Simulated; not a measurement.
# Pd3SbSe4, r2SCAN: a self-consistent calculation at fixed positions

Program: an electronic-structure code (development build), plane waves with its own PAW datasets. The cell is a known structure type with other elements put in, then strained and with its atoms displaced. It was generated, and needn't be a real material.

## Input

Lengths are in Å, energies in eV and positions fractional. Keys for the starting density, mixing and convergence are left out.

```yaml
crystal:
  lattice:
    - [-0.003826, 5.803544, 0.007133]
    - [5.81064, -0.003826, -0.006454]
    - [2.909837, 2.892753, -5.792459]
  atoms:
    - { symbol: Pd, position: [0.533939, 0.509963, 0.970073] }
    - { symbol: Sb, position: [0.011209, 0.995997, 0.986145] }
    - { symbol: Se, position: [0.64805, 0.608224, 0.23771] }
    - { symbol: Se, position: [0.431498, 0.918655, 0.704906] }
    - { symbol: Se, position: [0.158461, 0.159499, 0.267313] }
    - { symbol: Se, position: [0.853051, 0.38842, 0.736244] }
    - { symbol: Pd, position: [0.732326, 0.244852, 0.509549] }
    - { symbol: Pd, position: [0.248514, 0.710284, 0.530874] }
kpoints:
  mp_grid: { grid: [4, 4, 3], shift: [0.0, 0.5, 0.0] }
magnetization:
  spin_polarized: false
scf:
  occupations: { method: gaussian, width: 0.0419 }
  lower_state_search: "off"
hamiltonian:
  pseudopotentials: { kind: paw }
  xc: r2scan
basis:
  ecutwfc: 500
```

## Result

- Free energy: -49368.6052 eV per cell, -6171.0756 eV per atom (its zero depends on the PAW datasets)
- Energy extrapolated to zero smearing: -49368.6028 eV per cell
- Valence electrons: 133
- k-points at the start of the run: 24
- Spin: not polarised

Electrons near each atom are the smooth valence density's integral over a sphere (radii in Å: Pd 1.40, Sb 1.40, Se 1.40). The spheres may overlap, only waves up to 11 Å⁻¹ are summed, and the values aren't ionic charges.

| Atom | Electrons |
|---|---|
| Pd 1 | 17.43 |
| Sb 2 | 13.00 |
| Se 3 | 15.16 |
| Se 4 | 15.46 |
| Se 5 | 14.95 |
| Se 6 | 15.31 |
| Pd 7 | 17.72 |
| Pd 8 | 17.22 |

Long-wave Fourier components of the smooth valence density, as its integral over the cell times exp(-iG·r), in electrons:

| h k l | d, Å | Re | Im |
|---|---|---|---|
| 0 0 1 | 5.793 | -8.93 | 7.53 |
| 0 1 1 | 5.199 | -6.64 | 4.54 |
| 1 0 0 | 5.194 | -9.52 | 6.99 |
| 0 1 0 | 5.189 | -8.39 | -4.28 |
| 1 0 1 | 5.184 | -4.29 | 0.16 |
| 1 -1 0 | 4.109 | -3.08 | -5.78 |
| 1 1 1 | 4.104 | -2.46 | 0.60 |
| 1 -1 -1 | 3.357 | 51.3 | 40.0 |
| 1 1 0 | 3.349 | 34.9 | -41.8 |
| 1 1 2 | 3.348 | 50.9 | 44.7 |
| 1 -1 1 | 3.346 | 48.8 | -49.9 |
| 0 1 2 | 3.220 | 5.80 | 1.65 |
| 1 0 -1 | 3.219 | 3.37 | 8.05 |
| 0 1 -1 | 3.213 | -1.50 | 0.64 |

This state isn't known to be the ground state.
